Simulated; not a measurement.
# GeBaAg2Se4, r2SCAN: a self-consistent calculation at fixed positions

Program: an electronic-structure code (development build), plane waves with its own PAW datasets. The cell is a slab in vacuum. It was generated, and needn't be a real material.

## Input

Lengths are in Å, energies in eV and positions fractional. Keys for the starting density, mixing and convergence are left out.

```yaml
crystal:
  lattice:
    - [6.355093, 0.0, 0.0]
    - [-1.345265, -6.169403, 0.0]
    - [0.0, 0.0, 17.779227]
  atoms:
    - { symbol: Ge, position: [0.918227, 0.133031, 0.208633] }
    - { symbol: Ba, position: [0.410807, 0.640886, 0.21556] }
    - { symbol: Ag, position: [0.848051, 0.561009, 0.073486] }
    - { symbol: Ag, position: [0.411961, 0.151675, 0.077252] }
    - { symbol: Se, position: [0.55644, 0.738519, 0.058019] }
    - { symbol: Se, position: [0.05973, 0.276083, 0.124274] }
    - { symbol: Se, position: [0.909767, 0.748187, 0.214938] }
    - { symbol: Se, position: [0.573287, 0.204839, 0.219648] }
kpoints:
  mp_grid: { grid: [3, 3, 1], shift: [0.0, 0.0, 0.0] }
magnetization:
  spin_polarized: false
scf:
  occupations: { method: gaussian, width: 0.0996 }
  lower_state_search: "off"
hamiltonian:
  pseudopotentials: { kind: paw }
  xc: r2scan
basis:
  ecutwfc: 500
```

## Result

- Free energy: -47388.4017 eV per cell, -5923.5502 eV per atom (its zero depends on the PAW datasets)
- Energy extrapolated to zero smearing: -47388.4017 eV per cell
- Valence electrons: 126
- k-points at the start of the run: 5
- Spin: not polarised

Electrons near each atom are the smooth valence density's integral over a sphere (radii in Å: Ge 1.40, Ba 1.40, Ag 1.40, Se 1.40). The spheres may overlap, only waves up to 11 Å⁻¹ are summed, and the values aren't ionic charges.

| Atom | Electrons |
|---|---|
| Ge 1 | 13.76 |
| Ba 2 | 7.39 |
| Ag 3 | 18.06 |
| Ag 4 | 17.86 |
| Se 5 | 15.05 |
| Se 6 | 15.69 |
| Se 7 | 15.02 |
| Se 8 | 15.08 |

Long-wave Fourier components of the smooth valence density, as its integral over the cell times exp(-iG·r), in electrons:

| h k l | d, Å | Re | Im |
|---|---|---|---|
| 0 0 1 | 17.779 | 71.5 | -87.5 |
| 0 0 2 | 8.890 | -14.6 | -77.0 |
| 1 0 0 | 6.209 | -1.05 | 21.4 |
| 0 1 0 | 6.169 | -1.62 | -10.1 |
| 0 0 3 | 5.926 | -28.0 | -18.4 |
| 1 0 1 | 5.862 | 10.5 | 3.20 |
| 1 0 -1 | 5.862 | -21.7 | 15.0 |
| 0 1 1 | 5.829 | -17.5 | -6.61 |
| 0 1 -1 | 5.829 | 5.27 | -0.52 |
| 1 0 2 | 5.090 | -6.33 | -11.0 |
| 1 0 -2 | 5.090 | -23.4 | -4.35 |
| 0 1 2 | 5.068 | -23.0 | 13.0 |
| 0 1 -2 | 5.068 | 0.46 | 5.83 |
| 1 -1 0 | 4.933 | 5.22 | -9.82 |

This state isn't known to be the ground state.
